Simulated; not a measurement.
# Li4Fe2Si2O8, r2SCAN: a self-consistent calculation at fixed positions

Program: an electronic-structure code (development build), plane waves with its own PAW datasets. The cell matches entry 7021867 of the Crystallography Open Database, at 1.024 times its volume per atom.

## Input

Lengths are in Å, energies in eV and positions fractional. Keys for the starting density, mixing and convergence are left out.

```yaml
crystal:
  lattice:
    - [6.32724656, 0.0, 0.0]
    - [0.0, 5.39369855, 0.0]
    - [0.0, 0.0, 5.01141779]
  atoms:
    - { symbol: Li, position: [0.24615, 0.33081, 0.00692] }
    - { symbol: Li, position: [0.25385, 0.66919, 0.50692] }
    - { symbol: Li, position: [0.75385, 0.33081, 0.00692] }
    - { symbol: Li, position: [0.74615, 0.66919, 0.50692] }
    - { symbol: Fe, position: [0.5, 0.82806, 0.99801] }
    - { symbol: Fe, position: [0.0, 0.17194, 0.49801] }
    - { symbol: Si, position: [0.0, 0.83175, 0.00943] }
    - { symbol: Si, position: [0.5, 0.16825, 0.50943] }
    - { symbol: O, position: [0.21837, 0.68523, 0.89528] }
    - { symbol: O, position: [0.28163, 0.31477, 0.39528] }
    - { symbol: O, position: [0.78163, 0.68523, 0.89528] }
    - { symbol: O, position: [0.71837, 0.31477, 0.39528] }
    - { symbol: O, position: [0.0, 0.12537, 0.92156] }
    - { symbol: O, position: [0.5, 0.87463, 0.42156] }
    - { symbol: O, position: [0.5, 0.17326, 0.84733] }
    - { symbol: O, position: [0.0, 0.82674, 0.34733] }
kpoints:
  mp_grid: { grid: [3, 4, 4], shift: [0.0, 0.0, 0.0] }
magnetization:
  spin_polarized: false
scf:
  occupations: { method: methfessel_paxton, width: 0.281 }
  lower_state_search: "off"
hamiltonian:
  pseudopotentials: { kind: paw }
  xc: r2scan
basis:
  ecutwfc: 500
```

## Result

- Free energy: -15630.0731 eV per cell, -976.8796 eV per atom (its zero depends on the PAW datasets)
- Energy extrapolated to zero smearing: -15630.0890 eV per cell
- Valence electrons: 100
- k-points at the start of the run: 18
- Spin: not polarised

Electrons near each atom are the smooth valence density's integral over a sphere (radii in Å: Li 1.40, Fe 1.40, Si 1.40, O 0.95). The spheres may overlap, only waves up to 11 Å⁻¹ are summed, and the values aren't ionic charges.

| Atom | Electrons |
|---|---|
| Li 1 | 3.60 |
| Li 2 | 3.60 |
| Li 3 | 3.60 |
| Li 4 | 3.60 |
| Fe 5 | 15.56 |
| Fe 6 | 15.56 |
| Si 7 | 6.44 |
| Si 8 | 6.44 |
| O 9 | 5.83 |
| O 10 | 5.83 |
| O 11 | 5.83 |
| O 12 | 5.83 |
| O 13 | 5.83 |
| O 14 | 5.83 |
| O 15 | 5.82 |
| O 16 | 5.82 |

Long-wave Fourier components of the smooth valence density, as its integral over the cell times exp(-iG·r), in electrons:

| h k l | d, Å | Re | Im |
|---|---|---|---|
| 0 1 0 | 5.394 | 15.3 | 0.00 |
| 1 1 0 | 4.105 | 0.00 | -14.3 |
| 1 -1 0 | 4.105 | 0.00 | 14.3 |
| 1 0 1 | 3.929 | -15.7 | -1.55 |
| 1 0 -1 | 3.929 | -15.7 | 1.55 |
| 0 1 1 | 3.671 | -0.98 | 20.4 |
| 0 1 -1 | 3.671 | 0.98 | 20.4 |
| 1 1 1 | 3.175 | -8.00 | -1.50 |
| 1 1 -1 | 3.175 | -8.00 | 1.50 |
| 1 -1 1 | 3.175 | -8.00 | -1.50 |
| 1 -1 -1 | 3.175 | -8.00 | 1.50 |
| 2 0 0 | 3.164 | 18.8 | 0.00 |
| 2 1 0 | 2.729 | 30.6 | 0.00 |
| 2 -1 0 | 2.729 | 30.6 | 0.00 |

This state isn't known to be the ground state.
